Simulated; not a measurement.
# Ce2H2Ge2Co2, PBE: a self-consistent calculation at fixed positions

Program: an electronic-structure code (development build), plane waves with its own PAW datasets. The cell is a slab in vacuum. It was generated, and needn't be a real material.

## Input

Lengths are in Å, energies in eV and positions fractional. Keys for the starting density, mixing and convergence are left out.

```yaml
crystal:
  lattice:
    - [7.855895, 0.0, 0.0]
    - [-0.188793, 5.720023, 0.0]
    - [0.0, 0.0, 18.70385866]
  atoms:
    - { symbol: Ce, position: [0.679971, 0.880029, 0.54261494], spin: 1.0 }
    - { symbol: Ce, position: [0.325222, 0.358479, 0.54554832], spin: 1.0 }
    - { symbol: H, position: [0.486607, 0.101748, 0.46113635] }
    - { symbol: H, position: [0.484041, 0.651826, 0.45445168] }
    - { symbol: Ge, position: [0.151193, 0.872008, 0.53724086] }
    - { symbol: Ge, position: [0.799197, 0.371221, 0.53641951] }
    - { symbol: Co, position: [0.994233, 0.56824, 0.47565914], spin: 3.0 }
    - { symbol: Co, position: [0.992541, 0.161306, 0.47606055], spin: 3.0 }
kpoints:
  mp_grid: { grid: [3, 3, 1], shift: [0.5, 0.0, 0.0] }
magnetization:
  spin_polarized: true
scf:
  occupations: { method: fermi_dirac }
hamiltonian:
  pseudopotentials: { kind: paw }
  xc: pbe
efield:
  axis: 3
  dipole_correction: true
  amplitude: -0.174
basis:
  ecutwfc: 420
```

## Result

- Free energy: -32020.2292 eV per cell, -4002.5286 eV per atom (its zero depends on the PAW datasets)
- Energy extrapolated to zero smearing: -32019.9244 eV per cell
- Valence electrons: 88
- k-points at the start of the run: 5
- Spin: collinear
- Total spin moment of the cell: about 5.0 μB

Electrons near each atom are the smooth valence density's integral over a sphere (radii in Å: Ce 1.40, H 0.66, Ge 1.40, Co 1.39). The spheres may overlap, only waves up to 11 Å⁻¹ are summed, and the values aren't ionic charges. The spin moments are the program's own, from other spheres that don't overlap.

| Atom | Electrons | Spin moment, μB |
|---|---|---|
| Ce 1 | 9.26 | 0.95 |
| Ce 2 | 9.25 | 0.96 |
| H 3 | 0.57 | -0.01 |
| H 4 | 0.56 | -0.02 |
| Ge 5 | 12.84 | -0.01 |
| Ge 6 | 13.10 | -0.01 |
| Co 7 | 16.56 | 1.27 |
| Co 8 | 16.52 | 1.29 |

Long-wave Fourier components of the smooth valence density, as its integral over the cell times exp(-iG·r), in electrons:

| h k l | d, Å | Re | Im |
|---|---|---|---|
| 0 0 1 | 18.704 | -84.6 | 7.02 |
| 0 0 2 | 9.352 | 75.1 | -12.3 |
| 1 0 0 | 7.852 | 33.0 | 3.12 |
| 1 0 1 | 7.240 | -32.7 | -6.91 |
| 1 0 -1 | 7.240 | -32.5 | 0.74 |
| 0 0 3 | 6.235 | -61.7 | 14.8 |
| 1 0 2 | 6.013 | 31.5 | 10.2 |
| 1 0 -2 | 6.013 | 31.0 | -4.27 |
| 0 1 0 | 5.720 | -4.76 | -7.38 |
| 0 1 1 | 5.470 | 4.08 | 8.27 |
| 0 1 -1 | 5.470 | 5.29 | 6.13 |
| 1 0 3 | 4.883 | -29.3 | -12.7 |
| 1 0 -3 | 4.883 | -28.6 | 7.19 |
| 0 1 2 | 4.880 | -3.23 | -8.75 |

This state isn't known to be the ground state. An open f shell has many self-consistent states, and a run often ends in a higher one.
